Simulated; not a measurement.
# C2H6, PBE: a self-consistent calculation at fixed positions

Program: an electronic-structure code (development build), plane waves with its own PAW datasets. The system is an isolated atom, molecule or cluster in a periodic box.

## Input

Lengths are in Å, energies in eV and positions fractional. Keys for the starting density, mixing and convergence are left out.

```yaml
crystal:
  lattice:
    - [11.564623, 0.0, 0.0]
    - [0.0, 11.372392, 0.0]
    - [0.0, 0.0, 12.140054]
  atoms:
    - { symbol: C, position: [0.46148997, 0.494290078, 0.452872529] }
    - { symbol: C, position: [0.518180277, 0.500592978, 0.562167749] }
    - { symbol: H, position: [0.414770046, 0.412095849, 0.437916837] }
    - { symbol: H, position: [0.405245848, 0.565704184, 0.442722909] }
    - { symbol: H, position: [0.53017694, 0.496187332, 0.386037441] }
    - { symbol: H, position: [0.517391829, 0.587904151, 0.584810026] }
    - { symbol: H, position: [0.461665499, 0.456242548, 0.613962559] }
    - { symbol: H, position: [0.594754152, 0.464661074, 0.559480635] }
kpoints:
  mp_grid: { grid: [1, 1, 1], shift: [0.0, 0.0, 0.0] }
magnetization:
  spin_polarized: false
scf:
  occupations: { method: fixed }
  lower_state_search: "off"
hamiltonian:
  pseudopotentials: { kind: paw }
  xc: pbe
basis:
  ecutwfc: 420
```

## Result

- Free energy: -598.1303 eV per cell, -74.7663 eV per atom (its zero depends on the PAW datasets)
- Valence electrons: 14
- k-points at the start of the run: 1
- Spin: not polarised

Electrons near each atom are the smooth valence density's integral over a sphere (radii in Å: C 1.06, H 0.66). The spheres may overlap, only waves up to 11 Å⁻¹ are summed, and the values aren't ionic charges.

| Atom | Electrons |
|---|---|
| C 1 | 4.69 |
| C 2 | 4.96 |
| H 3 | 0.88 |
| H 4 | 0.94 |
| H 5 | 0.83 |
| H 6 | 0.96 |
| H 7 | 0.95 |
| H 8 | 1.04 |

Long-wave Fourier components of the smooth valence density, as its integral over the cell times exp(-iG·r), in electrons:

| h k l | d, Å | Re | Im |
|---|---|---|---|
| 0 0 1 | 12.140 | -12.3 | 0.47 |
| 1 0 0 | 11.565 | -12.9 | -0.92 |
| 0 1 0 | 11.372 | -13.1 | -0.23 |
| 1 0 1 | 8.373 | 10.5 | 0.33 |
| 1 0 -1 | 8.373 | 12.1 | 1.38 |
| 0 1 1 | 8.300 | 11.4 | -0.24 |
| 0 1 -1 | 8.300 | 11.6 | 0.64 |
| 1 1 0 | 8.109 | 12.0 | 0.98 |
| 1 -1 0 | 8.109 | 12.2 | 0.62 |
| 1 1 1 | 6.743 | -9.73 | -0.41 |
| 1 1 -1 | 6.743 | -11.4 | -1.38 |
| 1 -1 1 | 6.743 | -10.1 | -0.12 |
| 1 -1 -1 | 6.743 | -11.3 | -1.07 |
| 0 0 2 | 6.070 | 8.04 | -0.68 |

This state isn't known to be the ground state.
